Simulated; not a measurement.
# CsS, PBE: a self-consistent calculation at fixed positions

Program: an electronic-structure code (development build), plane waves with its own PAW datasets. The system is an isolated atom, molecule or cluster in a periodic box.

## Input

Lengths are in Å, energies in eV and positions fractional. Keys for the starting density, mixing and convergence are left out.

```yaml
crystal:
  lattice:
    - [10.402533, 0.0, 0.0]
    - [0.0, 11.442186, 0.0]
    - [0.0, 0.0, 7.536518]
  atoms:
    - { symbol: Cs, position: [0.648379, 0.513392, 0.047014] }
    - { symbol: S, position: [0.756689, 0.811261, 0.045304] }
kpoints:
  mp_grid: { grid: [1, 1, 1], shift: [0.0, 0.0, 0.0] }
magnetization:
  spin_polarized: false
scf:
  occupations: { method: fermi_dirac }
  lower_state_search: "off"
hamiltonian:
  pseudopotentials: { kind: paw }
  xc: pbe
basis:
  ecutwfc: 420
```

## Result

- Free energy: -6571.5982 eV per cell, -3285.7991 eV per atom (its zero depends on the PAW datasets)
- Energy extrapolated to zero smearing: -6571.4701 eV per cell
- Valence electrons: 15
- k-points at the start of the run: 1
- Spin: not polarised

Electrons near each atom are the smooth valence density's integral over a sphere (radii in Å: Cs 1.40, S 1.32). The spheres may overlap, only waves up to 11 Å⁻¹ are summed, and the values aren't ionic charges.

| Atom | Electrons |
|---|---|
| Cs 1 | 6.66 |
| S 2 | 4.94 |

Long-wave Fourier components of the smooth valence density, as its integral over the cell times exp(-iG·r), in electrons:

| h k l | d, Å | Re | Im |
|---|---|---|---|
| 0 1 0 | 11.442 | -5.33 | 6.50 |
| 1 0 0 | 10.402 | -4.28 | 12.3 |
| 1 1 0 | 7.697 | -1.56 | -3.67 |
| 1 -1 0 | 7.697 | 10.1 | -3.41 |
| 0 0 1 | 7.537 | 12.2 | -3.66 |
| 0 1 1 | 6.294 | -2.82 | 6.63 |
| 0 1 -1 | 6.294 | -5.93 | 3.93 |
| 1 0 1 | 6.103 | -0.52 | 11.1 |
| 1 0 -1 | 6.103 | -6.50 | 8.96 |
| 0 2 0 | 5.721 | 2.41 | 2.42 |
| 1 1 1 | 5.385 | -2.18 | -2.67 |
| 1 1 -1 | 5.385 | -0.31 | -3.33 |
| 1 -1 1 | 5.385 | 7.40 | -5.26 |
| 1 -1 -1 | 5.385 | 9.14 | -0.33 |

This state isn't known to be the ground state.
